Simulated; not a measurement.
# Sn2Ho, PBE: a self-consistent calculation at fixed positions

Program: an electronic-structure code (development build), plane waves with its own PAW datasets. The cell is a known structure type with other elements put in, then strained and with its atoms displaced. It was generated, and needn't be a real material.

## Input

Lengths are in Å, energies in eV and positions fractional. Keys for the starting density, mixing and convergence are left out.

```yaml
crystal:
  lattice:
    - [4.544819, -0.036217, 0.068343]
    - [-2.303775, 4.157233, -0.027202]
    - [0.064823, 0.007633, 4.557458]
  atoms:
    - { symbol: Sn, position: [0.327383, 0.679836, 0.486508] }
    - { symbol: Sn, position: [0.672802, 0.335738, 0.504069] }
    - { symbol: Ho, position: [0.031688, 0.035037, 0.017369] }
kpoints:
  mp_grid: { grid: [5, 4, 4], shift: [0.0, 0.0, 0.0] }
magnetization:
  spin_polarized: false
scf:
  occupations: { method: fermi_dirac }
  lower_state_search: "off"
hamiltonian:
  pseudopotentials: { kind: paw }
  xc: pbe
basis:
  ecutwfc: 420
```

## Result

- Free energy: -23366.1350 eV per cell, -7788.7117 eV per atom (its zero depends on the PAW datasets)
- Energy extrapolated to zero smearing: -23365.7789 eV per cell
- Valence electrons: 49
- k-points at the start of the run: 42
- Spin: not polarised

Electrons near each atom are the smooth valence density's integral over a sphere (radii in Å: Sn 1.40, Ho 1.40). The spheres may overlap, only waves up to 11 Å⁻¹ are summed, and the values aren't ionic charges.

| Atom | Electrons |
|---|---|
| Sn 1 | 12.44 |
| Sn 2 | 12.44 |
| Ho 3 | 18.86 |

Long-wave Fourier components of the smooth valence density, as its integral over the cell times exp(-iG·r), in electrons:

| h k l | d, Å | Re | Im |
|---|---|---|---|
| 0 0 1 | 4.556 | -4.71 | -2.48 |
| 0 1 0 | 4.139 | 6.15 | -3.08 |
| 1 -1 0 | 4.009 | 4.64 | -0.21 |
| 1 0 0 | 3.957 | 6.17 | -3.14 |
| 0 1 1 | 3.069 | 21.6 | -4.63 |
| 0 1 -1 | 3.058 | 20.6 | -2.06 |
| 1 -1 1 | 3.046 | 23.6 | -0.43 |
| 1 0 1 | 3.029 | 19.9 | -3.95 |
| 1 -1 -1 | 2.974 | 21.7 | 1.91 |
| 1 0 -1 | 2.948 | 21.6 | -1.45 |
| 1 -2 0 | 2.375 | 23.8 | 3.97 |
| 1 1 0 | 2.342 | 22.9 | -5.21 |
| 0 0 2 | 2.278 | 22.8 | -1.64 |
| 2 -1 0 | 2.272 | 22.8 | -1.35 |

This state isn't known to be the ground state.
